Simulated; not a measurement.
# Ag6Se4Rb2, PBE: a self-consistent calculation at fixed positions

Program: an electronic-structure code (development build), plane waves with its own PAW datasets. The cell is a slab in vacuum. It was generated, and needn't be a real material.

## Input

Lengths are in Å, energies in eV and positions fractional. Keys for the starting density, mixing and convergence are left out.

```yaml
crystal:
  lattice:
    - [4.431988, 0.0, 0.0]
    - [-0.273746, -9.103435, 0.0]
    - [0.0, 0.0, 18.52305]
  atoms:
    - { symbol: Ag, position: [0.546896, 0.914362, 0.336669] }
    - { symbol: Ag, position: [0.596661, 0.634159, 0.238027] }
    - { symbol: Se, position: [0.088519, 0.081385, 0.2961] }
    - { symbol: Se, position: [0.081332, 0.476755, 0.272373] }
    - { symbol: Ag, position: [0.041207, 0.72056, 0.375093] }
    - { symbol: Ag, position: [0.090022, 0.857592, 0.213428] }
    - { symbol: Ag, position: [0.65601, 0.597491, 0.014752] }
    - { symbol: Ag, position: [0.130556, 0.553691, 0.123494] }
    - { symbol: Se, position: [0.140219, 0.324707, 0.036819] }
    - { symbol: Se, position: [0.607868, 0.799532, 0.116093] }
    - { symbol: Rb, position: [0.516086, 0.331551, 0.410441] }
    - { symbol: Rb, position: [0.613643, 0.208562, 0.179814] }
kpoints:
  mp_grid: { grid: [4, 2, 1], shift: [0.5, 0.0, 0.0] }
magnetization:
  spin_polarized: false
scf:
  occupations: { method: fermi_dirac }
  lower_state_search: "off"
hamiltonian:
  pseudopotentials: { kind: paw }
  xc: pbe
basis:
  ecutwfc: 420
```

## Result

- Free energy: -73955.2475 eV per cell, -6162.9373 eV per atom (its zero depends on the PAW datasets)
- Energy extrapolated to zero smearing: -73955.1404 eV per cell
- Valence electrons: 196
- k-points at the start of the run: 4
- Spin: not polarised

Electrons near each atom are the smooth valence density's integral over a sphere (radii in Å: Ag 1.40, Se 1.40, Rb 1.40). The spheres may overlap, only waves up to 11 Å⁻¹ are summed, and the values aren't ionic charges.

| Atom | Electrons |
|---|---|
| Ag 1 | 17.91 |
| Ag 2 | 17.99 |
| Se 3 | 14.95 |
| Se 4 | 14.90 |
| Ag 5 | 17.85 |
| Ag 6 | 17.95 |
| Ag 7 | 17.82 |
| Ag 8 | 17.93 |
| Se 9 | 14.74 |
| Se 10 | 14.86 |
| Rb 11 | 7.43 |
| Rb 12 | 7.46 |

Long-wave Fourier components of the smooth valence density, as its integral over the cell times exp(-iG·r), in electrons:

| h k l | d, Å | Re | Im |
|---|---|---|---|
| 0 0 1 | 18.523 | 31.8 | -139 |
| 0 0 2 | 9.261 | -38.2 | -6.27 |
| 0 1 0 | 9.103 | -26.1 | 47.4 |
| 0 1 1 | 8.170 | 7.54 | 7.92 |
| 0 1 -1 | 8.170 | -70.3 | -0.51 |
| 0 1 2 | 6.492 | -20.7 | 3.36 |
| 0 1 -2 | 6.492 | -27.6 | -41.8 |
| 0 0 3 | 6.174 | 33.1 | -4.37 |
| 0 1 3 | 5.110 | 1.61 | 9.17 |
| 0 1 -3 | 5.110 | -1.95 | -16.5 |
| 0 0 4 | 4.631 | 5.27 | -24.5 |
| 0 2 0 | 4.552 | -2.21 | -3.43 |
| 1 0 0 | 4.430 | 13.0 | -8.33 |
| 0 2 1 | 4.420 | -0.10 | -12.7 |

This state isn't known to be the ground state.
